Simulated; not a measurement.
# TeCd, PBE: a self-consistent calculation at fixed positions

Program: an electronic-structure code (development build), plane waves with its own PAW datasets. The system is an isolated atom, molecule or cluster in a periodic box.

## Input

Lengths are in Å, energies in eV and positions fractional. Keys for the starting density, mixing and convergence are left out.

```yaml
crystal:
  lattice:
    - [10.218317, 0.0, 0.0]
    - [0.0, 7.545289, 0.0]
    - [0.0, 0.0, 8.870102]
  atoms:
    - { symbol: Te, position: [0.213778, 0.77982, 0.442512] }
    - { symbol: Cd, position: [0.976347, 0.750482, 0.587714] }
kpoints:
  mp_grid: { grid: [1, 1, 1], shift: [0.0, 0.0, 0.0] }
magnetization:
  spin_polarized: false
scf:
  occupations: { method: fermi_dirac }
  lower_state_search: "off"
hamiltonian:
  pseudopotentials: { kind: paw }
  xc: pbe
basis:
  ecutwfc: 420
```

## Result

- Free energy: -15232.0976 eV per cell, -7616.0488 eV per atom (its zero depends on the PAW datasets)
- Energy extrapolated to zero smearing: -15231.9792 eV per cell
- Valence electrons: 36
- k-points at the start of the run: 1
- Spin: not polarised

Electrons near each atom are the smooth valence density's integral over a sphere (radii in Å: Te 1.40, Cd 1.40). The spheres may overlap, only waves up to 11 Å⁻¹ are summed, and the values aren't ionic charges.

| Atom | Electrons |
|---|---|
| Te 1 | 13.95 |
| Cd 2 | 18.56 |

Long-wave Fourier components of the smooth valence density, as its integral over the cell times exp(-iG·r), in electrons:

| h k l | d, Å | Re | Im |
|---|---|---|---|
| 1 0 0 | 10.218 | 22.3 | -12.2 |
| 0 0 1 | 8.870 | -30.1 | 4.50 |
| 0 1 0 | 7.545 | 2.77 | 32.7 |
| 1 0 1 | 6.698 | -24.5 | 18.8 |
| 1 0 -1 | 6.698 | -12.0 | 2.67 |
| 1 1 0 | 6.070 | 11.3 | 18.2 |
| 1 -1 0 | 6.070 | -9.98 | -23.1 |
| 0 1 1 | 5.747 | -6.89 | -28.2 |
| 0 1 -1 | 5.747 | 2.07 | -26.6 |
| 2 0 0 | 5.109 | 4.54 | -0.96 |
| 1 1 1 | 5.009 | -18.5 | -20.6 |
| 1 1 -1 | 5.009 | -1.54 | -9.01 |
| 1 -1 1 | 5.009 | 15.7 | 24.6 |
| 1 -1 -1 | 5.009 | 2.02 | 13.7 |

This state isn't known to be the ground state.
